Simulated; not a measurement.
# CuF2H2, PBE: a self-consistent calculation at fixed positions

Program: an electronic-structure code (development build), plane waves with its own PAW datasets. The cell is a known structure type with other elements put in, at an estimated volume. It was generated, and needn't be a real material.

## Input

Lengths are in Å, energies in eV and positions fractional. Keys for the starting density, mixing and convergence are left out.

```yaml
crystal:
  lattice:
    - [3.23188146, 0.0, 0.0]
    - [-1.61594123, 2.79889194, 0.0]
    - [0.0, 0.0, 4.87094363]
  atoms:
    - { symbol: Cu, position: [0.0, 0.0, 0.0] }
    - { symbol: F, position: [0.3333, 0.6667, 0.7806] }
    - { symbol: F, position: [0.6667, 0.3333, 0.2194] }
    - { symbol: H, position: [0.3569, 0.6431, 0.5805] }
    - { symbol: H, position: [0.6431, 0.3569, 0.4195] }
kpoints:
  mp_grid: { grid: [6, 6, 4], shift: [0.0, 0.0, 0.5] }
magnetization:
  spin_polarized: false
scf:
  occupations: { method: fermi_dirac }
  lower_state_search: "off"
hamiltonian:
  pseudopotentials: { kind: paw }
  xc: pbe
basis:
  ecutwfc: 420
```

## Result

- Free energy: -8269.4219 eV per cell, -1653.8844 eV per atom (its zero depends on the PAW datasets)
- Energy extrapolated to zero smearing: -8269.4155 eV per cell
- Valence electrons: 35
- k-points at the start of the run: 42
- Spin: not polarised

Electrons near each atom are the smooth valence density's integral over a sphere (radii in Å: Cu 1.40, F 0.96, H 0.66). The spheres may overlap, only waves up to 11 Å⁻¹ are summed, and the values aren't ionic charges.

| Atom | Electrons |
|---|---|
| Cu 1 | 18.49 |
| F 2 | 6.85 |
| F 3 | 6.85 |
| H 4 | 0.98 |
| H 5 | 0.98 |

Long-wave Fourier components of the smooth valence density, as its integral over the cell times exp(-iG·r), in electrons:

| h k l | d, Å | Re | Im |
|---|---|---|---|
| 0 0 1 | 4.871 | 18.1 | 0.00 |
| 1 -1 0 | 2.799 | 8.84 | 0.00 |
| 1 0 0 | 2.799 | 8.45 | 0.00 |
| 0 1 0 | 2.799 | 8.45 | 0.00 |
| 0 0 2 | 2.436 | 4.74 | 0.00 |
| 1 -1 1 | 2.427 | 4.03 | 0.00 |
| 1 -1 -1 | 2.427 | 20.8 | 0.00 |
| 0 1 1 | 2.427 | 4.37 | 0.00 |
| 0 1 -1 | 2.427 | 21.0 | 0.00 |
| 1 0 1 | 2.427 | 21.0 | 0.00 |
| 1 0 -1 | 2.427 | 4.37 | 0.00 |
| 1 -1 2 | 1.837 | 12.2 | 0.00 |
| 1 -1 -2 | 1.837 | 16.0 | 0.00 |
| 0 1 2 | 1.837 | 12.0 | 0.00 |

This state isn't known to be the ground state.
